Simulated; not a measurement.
# TaO, PBE: a self-consistent calculation at fixed positions

Program: an electronic-structure code (development build), plane waves with its own PAW datasets. The system is an isolated atom, molecule or cluster in a periodic box.

## Input

Lengths are in Å, energies in eV and positions fractional. Keys for the starting density, mixing and convergence are left out.

```yaml
crystal:
  lattice:
    - [12.939116, 0.0, 0.0]
    - [0.0, 12.939116, 0.0]
    - [0.0, 0.0, 12.939116]
  atoms:
    - { symbol: Ta, position: [0.5, 0.5, 0.361330262], spin: 0.5 }
    - { symbol: O, position: [0.5, 0.5, 0.638669738], spin: 0.5 }
kpoints:
  mp_grid: { grid: [1, 1, 1], shift: [0.0, 0.0, 0.0] }
magnetization:
  spin_polarized: true
scf:
  occupations: { method: fermi_dirac }
hamiltonian:
  pseudopotentials: { kind: paw }
  xc: pbe
basis:
  ecutwfc: 420
```

## Result

- Free energy: -10486.7589 eV per cell, -5243.3794 eV per atom (its zero depends on the PAW datasets)
- Energy extrapolated to zero smearing: -10486.6365 eV per cell
- Valence electrons: 19
- k-points at the start of the run: 1 (the crystal's symmetry wasn't imposed)
- Spin: collinear
- Total spin moment of the cell: about 5.5 μB

Electrons near each atom are the smooth valence density's integral over a sphere (radii in Å: Ta 1.40, O 0.95). The spheres may overlap, only waves up to 11 Å⁻¹ are summed, and the values aren't ionic charges. The spin moments are the program's own, from other spheres that don't overlap.

| Atom | Electrons | Spin moment, μB |
|---|---|---|
| Ta 1 | 10.76 | 3.05 |
| O 2 | 5.14 | 1.53 |

Long-wave Fourier components of the smooth valence density, as its integral over the cell times exp(-iG·r), in electrons:

| h k l | d, Å | Re | Im |
|---|---|---|---|
| 0 0 1 | 12.939 | -11.8 | -4.55 |
| 0 1 0 | 12.939 | -18.3 | 0.00 |
| 1 0 0 | 12.939 | -18.3 | 0.00 |
| 0 1 1 | 9.149 | 11.4 | 4.27 |
| 0 1 -1 | 9.149 | 11.4 | -4.27 |
| 1 0 1 | 9.149 | 11.4 | 4.27 |
| 1 0 -1 | 9.149 | 11.4 | -4.27 |
| 1 1 0 | 9.149 | 17.7 | 0.00 |
| 1 -1 0 | 9.149 | 17.7 | 0.00 |
| 1 1 1 | 7.470 | -11.0 | -4.04 |
| 1 1 -1 | 7.470 | -11.0 | 4.04 |
| 1 -1 1 | 7.470 | -11.0 | -4.00 |
| 1 -1 -1 | 7.470 | -11.0 | 4.00 |
| 0 0 2 | 6.470 | -2.86 | 4.86 |

A later search on this cell and these settings reached a state 2.1 meV per atom lower, so the state above isn't the ground state.
